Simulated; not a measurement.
# SbS2Co2, a composed functional: a self-consistent calculation at fixed positions

Program: an electronic-structure code (development build), plane waves with its own PAW datasets. The cell is a known structure type with other elements put in, at an estimated volume. It was generated, and needn't be a real material.

## Input

Lengths are in Å, energies in eV and positions fractional. Keys for the starting density, mixing and convergence are left out.

```yaml
crystal:
  lattice:
    - [0.0, 3.683343, 0.0]
    - [3.683343, 0.0, 0.0]
    - [1.841672, 1.841672, -6.460367]
  atoms:
    - { symbol: Sb, position: [0.0, 0.0, 0.0] }
    - { symbol: S, position: [0.3537, 0.3537, 0.2926] }
    - { symbol: S, position: [0.6463, 0.6463, 0.7074] }
    - { symbol: Co, position: [0.75, 0.25, 0.5] }
    - { symbol: Co, position: [0.25, 0.75, 0.5] }
kpoints:
  mp_grid: { grid: [3, 3, 2], shift: [0, 0, 0] }
magnetization:
  spin_polarized: false
scf:
  occupations: { method: gaussian, width: 0.1026 }
hamiltonian:
  pseudopotentials: { kind: paw }
  xc:
    exchange: hjs_pbesol
    correlation: pbesol
    exx: { coeff: 0.261, omega: 0.191 }
basis:
  ecutwfc: 420
```

## Result

The hybrid ran on the mesh above. Its free energy and density were then corrected to a 5×5×3 mesh, by adding the change that a PBEsol run showed between the two meshes.

- Free energy: -18415.5359 eV per cell, -3683.1072 eV per atom (its zero depends on the PAW datasets)
- Valence electrons: 61
- k-points at the start of the run: 8
- Spin: not polarised

Electrons near each atom are the smooth valence density's integral over a sphere (radii in Å: Sb 1.40, S 1.32, Co 1.39). The spheres may overlap, only waves up to 11 Å⁻¹ are summed, and the values aren't ionic charges.

| Atom | Electrons |
|---|---|
| Sb 1 | 12.76 |
| S 2 | 5.43 |
| S 3 | 5.43 |
| Co 4 | 17.10 |
| Co 5 | 17.10 |

Long-wave Fourier components of the smooth valence density, as its integral over the cell times exp(-iG·r), in electrons:

| h k l | d, Å | Re | Im |
|---|---|---|---|
| 0 0 1 | 6.460 | -21.2 | 0.00 |
| 0 1 0 | 3.542 | 5.93 | 0.00 |
| 1 0 0 | 3.542 | 5.93 | 0.00 |
| 0 1 1 | 3.542 | 5.93 | 0.00 |
| 1 0 1 | 3.542 | 5.93 | 0.00 |
| 0 0 2 | 3.230 | 30.6 | 0.00 |
| 0 1 -1 | 2.799 | 12.4 | 0.00 |
| 1 0 -1 | 2.799 | 12.4 | 0.00 |
| 0 1 2 | 2.799 | 12.4 | 0.00 |
| 1 0 2 | 2.799 | 12.4 | 0.00 |
| 1 1 1 | 2.604 | -11.8 | 0.00 |
| 1 -1 0 | 2.604 | -11.8 | 0.00 |
| 1 1 0 | 2.416 | 28.5 | 0.00 |
| 1 1 2 | 2.416 | 28.6 | 0.00 |

This state isn't known to be the ground state.
